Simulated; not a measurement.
# MnAu3, PBE0: a self-consistent calculation at fixed positions

Program: an electronic-structure code (development build), plane waves with its own PAW datasets. The cell is a known structure type with other elements put in, at an estimated volume. It was generated, and needn't be a real material.

## Input

Lengths are in Å, energies in eV and positions fractional. Keys for the starting density, mixing and convergence are left out.

```yaml
crystal:
  lattice:
    - [4.046626, 0.0, 0.0]
    - [0.0, 4.046626, 0.0]
    - [0.0, 0.0, 4.046626]
  atoms:
    - { symbol: Mn, position: [0.0, 0.0, 0.0], spin: 4.5 }
    - { symbol: Au, position: [0.0, 0.5, 0.5] }
    - { symbol: Au, position: [0.5, 0.0, 0.5] }
    - { symbol: Au, position: [0.5, 0.5, 0.0] }
kpoints:
  mp_grid: { grid: [3, 3, 3], shift: [0, 0, 0] }
magnetization:
  spin_polarized: true
scf:
  occupations: { method: fermi_dirac }
hamiltonian:
  pseudopotentials: { kind: paw }
  xc: pbe0
basis:
  ecutwfc: 420
```

## Result

The hybrid ran on the mesh above. Its free energy and density were then corrected to a 5×5×5 mesh, by adding the change that a PBE run showed between the two meshes.

- Free energy: -43347.2544 eV per cell, -10836.8136 eV per atom (its zero depends on the PAW datasets)
- Valence electrons: 72
- k-points at the start of the run: 4
- Spin: collinear
- Total spin moment of the cell: about 4.5 μB

Electrons near each atom are the smooth valence density's integral over a sphere (radii in Å: Mn 1.40, Au 1.40). The spheres may overlap, only waves up to 11 Å⁻¹ are summed, and the values aren't ionic charges. The spin moments are the program's own, from other spheres that don't overlap.

| Atom | Electrons | Spin moment, μB |
|---|---|---|
| Mn 1 | 13.98 | 4.45 |
| Au 2 | 17.96 | -0.04 |
| Au 3 | 17.96 | -0.04 |
| Au 4 | 17.96 | -0.04 |

Long-wave Fourier components of the smooth valence density, as the integral over the cell of the density times exp(-iG·r), in electrons:

| h k l | d, Å | Re | Im |
|---|---|---|---|
| 0 0 1 | 4.047 | -2.51 | 0.00 |
| 0 1 0 | 4.047 | -2.51 | 0.00 |
| 1 0 0 | 4.047 | -2.51 | 0.00 |
| 0 1 1 | 2.861 | -1.24 | 0.00 |
| 0 1 -1 | 2.861 | -1.24 | 0.00 |
| 1 0 1 | 2.861 | -1.24 | 0.00 |
| 1 0 -1 | 2.861 | -1.24 | 0.00 |
| 1 1 0 | 2.861 | -1.24 | 0.00 |
| 1 -1 0 | 2.861 | -1.24 | 0.00 |
| 1 1 1 | 2.336 | 35.3 | 0.00 |
| 1 1 -1 | 2.336 | 35.3 | 0.00 |
| 1 -1 1 | 2.336 | 35.3 | 0.00 |
| 1 -1 -1 | 2.336 | 35.3 | 0.00 |
| 0 0 2 | 2.023 | 29.2 | 0.00 |

This state isn't known to be the ground state. The atoms' spin moments are those before the correction to the finer mesh.
